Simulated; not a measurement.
# O6TaYBa2, revPBE: a self-consistent calculation at fixed positions

Program: an electronic-structure code (development build), plane waves with its own PAW datasets. The cell is a slab in vacuum. It was generated, and needn't be a real material.

## Input

Lengths are in Å, energies in eV and positions fractional. Keys for the starting density, mixing and convergence are left out.

```yaml
crystal:
  lattice:
    - [5.743646, 0.0, 0.0]
    - [0.279421, 5.969706, 0.0]
    - [0.0, 0.0, 19.39931157]
  atoms:
    - { symbol: O, position: [0.35725, 0.376727, 0.46072886] }
    - { symbol: O, position: [0.365422, 0.824591, 0.44547441] }
    - { symbol: O, position: [0.847133, 0.859396, 0.43815988] }
    - { symbol: O, position: [0.88444, 0.386527, 0.45661542] }
    - { symbol: Ta, position: [0.632172, 0.622209, 0.44467901] }
    - { symbol: O, position: [0.606504, 0.602788, 0.55699444] }
    - { symbol: O, position: [0.130068, 0.077671, 0.56184012] }
    - { symbol: "Y", position: [0.119719, 0.120126, 0.45427913] }
    - { symbol: Ba, position: [0.12081, 0.602573, 0.55671683] }
    - { symbol: Ba, position: [0.621409, 0.096831, 0.55916619] }
kpoints:
  mp_grid: { grid: [3, 3, 1], shift: [0.0, 0.0, 0.0] }
magnetization:
  spin_polarized: false
scf:
  occupations: { method: fermi_dirac }
  lower_state_search: "off"
hamiltonian:
  pseudopotentials: { kind: paw }
  xc: revpbe
efield:
  axis: 3
  dipole_correction: true
  amplitude: 0.294
basis:
  ecutwfc: 420
```

## Result

- Free energy: -29131.2747 eV per cell, -2913.1275 eV per atom (its zero depends on the PAW datasets)
- Energy extrapolated to zero smearing: -29131.2747 eV per cell
- Valence electrons: 80
- k-points at the start of the run: 5
- Spin: not polarised

Electrons near each atom are the smooth valence density's integral over a sphere (radii in Å: O 0.95, Ta 1.40, Y 1.40, Ba 1.40). The spheres may overlap, only waves up to 11 Å⁻¹ are summed, and the values aren't ionic charges.

| Atom | Electrons |
|---|---|
| O 1 | 5.68 |
| O 2 | 5.74 |
| O 3 | 5.70 |
| O 4 | 5.77 |
| Ta 5 | 11.54 |
| O 6 | 5.55 |
| O 7 | 5.61 |
| Y 8 | 9.40 |
| Ba 9 | 7.38 |
| Ba 10 | 7.34 |

Long-wave Fourier components of the smooth valence density, as the integral over the cell of the density times exp(-iG·r), in electrons:

| h k l | d, Å | Re | Im |
|---|---|---|---|
| 0 0 1 | 19.399 | -74.3 | -3.60 |
| 0 0 2 | 9.700 | 58.8 | 7.16 |
| 0 0 3 | 6.466 | -37.2 | -10.5 |
| 0 1 0 | 5.970 | -2.66 | 4.03 |
| 1 0 0 | 5.737 | -0.93 | 0.65 |
| 0 1 1 | 5.706 | 4.71 | -2.29 |
| 0 1 -1 | 5.706 | 0.79 | -4.54 |
| 1 0 1 | 5.502 | 2.29 | -0.19 |
| 1 0 -1 | 5.502 | -0.58 | -0.62 |
| 0 1 2 | 5.084 | -6.29 | -0.30 |
| 0 1 -2 | 5.084 | 0.35 | 3.77 |
| 1 0 2 | 4.938 | -3.08 | -0.56 |
| 1 0 -2 | 4.938 | 1.81 | 0.09 |
| 0 0 4 | 4.850 | 14.1 | 13.3 |

This state isn't known to be the ground state.
